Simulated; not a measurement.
# Pb2C2O6, PBE0: a self-consistent calculation at fixed positions

Program: an electronic-structure code (development build), plane waves with its own PAW datasets. The cell is a known structure type with other elements put in, at an estimated volume. It was generated, and needn't be a real material.

## Input

Lengths are in Å, energies in eV and positions fractional. Keys for the starting density, mixing and convergence are left out.

```yaml
crystal:
  lattice:
    - [2.591385, 4.48841, 0.0]
    - [-2.591385, 4.48841, 0.0]
    - [0.0, -2.99227, 5.721229]
  atoms:
    - { symbol: Pb, position: [0.0, 0.0, 0.0] }
    - { symbol: Pb, position: [0.5, 0.5, 0.5] }
    - { symbol: C, position: [0.25, 0.25, 0.75] }
    - { symbol: C, position: [0.75, 0.75, 0.25] }
    - { symbol: O, position: [0.51, 0.99, 0.75] }
    - { symbol: O, position: [0.25, 0.51, 0.75] }
    - { symbol: O, position: [0.99, 0.25, 0.75] }
    - { symbol: O, position: [0.49, 0.01, 0.25] }
    - { symbol: O, position: [0.75, 0.49, 0.25] }
    - { symbol: O, position: [0.01, 0.75, 0.25] }
kpoints:
  mp_grid: { grid: [3, 3, 2], shift: [0, 0, 0] }
magnetization:
  spin_polarized: false
scf:
  occupations: { method: fermi_dirac }
hamiltonian:
  pseudopotentials: { kind: paw }
  xc: pbe0
basis:
  ecutwfc: 420
```

## Result

The hybrid ran on the mesh above. Its free energy and density were then corrected to a 4×4×3 mesh, by adding the change that a PBE run showed between the two meshes.

- Free energy: -27716.8478 eV per cell, -2771.6848 eV per atom (its zero depends on the PAW datasets)
- Valence electrons: 72
- k-points at the start of the run: 8
- Spin: not polarised

Electrons near each atom are the smooth valence density's integral over a sphere (radii in Å: Pb 1.40, C 1.06, O 0.95). The spheres may overlap, only waves up to 11 Å⁻¹ are summed, and the values aren't ionic charges.

| Atom | Electrons |
|---|---|
| Pb 1 | 11.90 |
| Pb 2 | 11.90 |
| C 3 | 5.26 |
| C 4 | 5.26 |
| O 5 | 5.90 |
| O 6 | 5.90 |
| O 7 | 5.90 |
| O 8 | 5.90 |
| O 9 | 5.90 |
| O 10 | 5.90 |

Long-wave Fourier components of the smooth valence density, as its integral over the cell times exp(-iG·r), in electrons:

| h k l | d, Å | Re | Im |
|---|---|---|---|
| 1 0 -1 | 3.977 | 4.73 | 0.00 |
| 0 1 -1 | 3.977 | 4.73 | 0.00 |
| 1 1 0 | 3.977 | 4.73 | 0.00 |
| 0 1 1 | 3.102 | 27.5 | 0.00 |
| 1 0 1 | 3.102 | 27.5 | 0.00 |
| 1 1 -2 | 3.102 | 27.6 | 0.00 |
| 0 0 2 | 2.861 | -15.6 | 0.00 |
| 1 -1 0 | 2.591 | 6.89 | 0.00 |
| 2 1 -1 | 2.591 | 6.89 | 0.00 |
| 1 2 -1 | 2.591 | 6.89 | 0.00 |
| 1 -1 1 | 2.361 | -15.7 | 0.00 |
| 1 -1 -1 | 2.361 | 15.7 | 0.00 |
| 2 1 0 | 2.361 | 15.7 | 0.00 |
| 2 1 -2 | 2.361 | -15.7 | 0.00 |

This state isn't known to be the ground state.
